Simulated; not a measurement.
# Ta6Au2, a composed functional: a self-consistent calculation at fixed positions

Program: an electronic-structure code (development build), plane waves with its own PAW datasets. The cell is disordered. It was generated, and needn't be a real material.

## Input

Lengths are in Å, energies in eV and positions fractional. Keys for the starting density, mixing and convergence are left out.

```yaml
crystal:
  lattice:
    - [4.808123, 0.642615, -0.230676]
    - [0.763354, 6.321148, -0.372404]
    - [-0.648017, 0.694069, 5.100705]
  atoms:
    - { symbol: Ta, position: [0.011656, 0.967037, 0.165385] }
    - { symbol: Ta, position: [0.714054, 0.324429, 0.364699] }
    - { symbol: Ta, position: [0.573943, 0.755524, 0.145515] }
    - { symbol: Ta, position: [0.041206, 0.597613, 0.90383] }
    - { symbol: Ta, position: [0.165511, 0.518369, 0.430939] }
    - { symbol: Ta, position: [0.239905, 0.040963, 0.696517] }
    - { symbol: Au, position: [0.755353, 0.933443, 0.573698] }
    - { symbol: Au, position: [0.607883, 0.379457, 0.836553] }
kpoints:
  mp_grid: { grid: [4, 3, 4], shift: [0.0, 0.0, 0.0] }
magnetization:
  spin_polarized: false
scf:
  occupations: { method: tetrahedron }
  lower_state_search: "off"
hamiltonian:
  pseudopotentials: { kind: paw }
  xc: { exchange: slater, correlation: vwn5 }
basis:
  ecutwfc: 420
```

## Result

- Free energy: -83827.0425 eV per cell, -10478.3803 eV per atom (its zero depends on the PAW datasets)
- Valence electrons: 116
- k-points at the start of the run: 26
- Spin: not polarised

Electrons near each atom are the smooth valence density's integral over a sphere (radii in Å: Ta 1.40, Au 1.40). The spheres may overlap, only waves up to 11 Å⁻¹ are summed, and the values aren't ionic charges.

| Atom | Electrons |
|---|---|
| Ta 1 | 11.47 |
| Ta 2 | 11.53 |
| Ta 3 | 11.39 |
| Ta 4 | 11.40 |
| Ta 5 | 11.45 |
| Ta 6 | 11.21 |
| Au 7 | 18.36 |
| Au 8 | 18.13 |

Long-wave Fourier components of the smooth valence density, as its integral over the cell times exp(-iG·r), in electrons:

| h k l | d, Å | Re | Im |
|---|---|---|---|
| 0 1 0 | 6.138 | 0.04 | 3.45 |
| 0 0 1 | 5.100 | -5.54 | 7.33 |
| 1 0 0 | 4.628 | 2.14 | 17.5 |
| 1 1 0 | 4.281 | 11.4 | 12.2 |
| 0 1 1 | 4.138 | -2.59 | 5.05 |
| 1 0 -1 | 3.768 | -3.32 | 1.85 |
| 0 1 -1 | 3.738 | -18.1 | 4.84 |
| 1 1 -1 | 3.432 | 12.4 | -8.54 |
| 1 -1 0 | 3.299 | 2.70 | -4.93 |
| 1 0 1 | 3.164 | -2.18 | -8.74 |
| 1 1 1 | 3.144 | 1.61 | -13.4 |
| 0 2 0 | 3.069 | 18.8 | 18.2 |
| 1 -1 -1 | 3.029 | -12.3 | -14.7 |
| 1 2 0 | 2.942 | -8.88 | -24.8 |

This state isn't known to be the ground state.
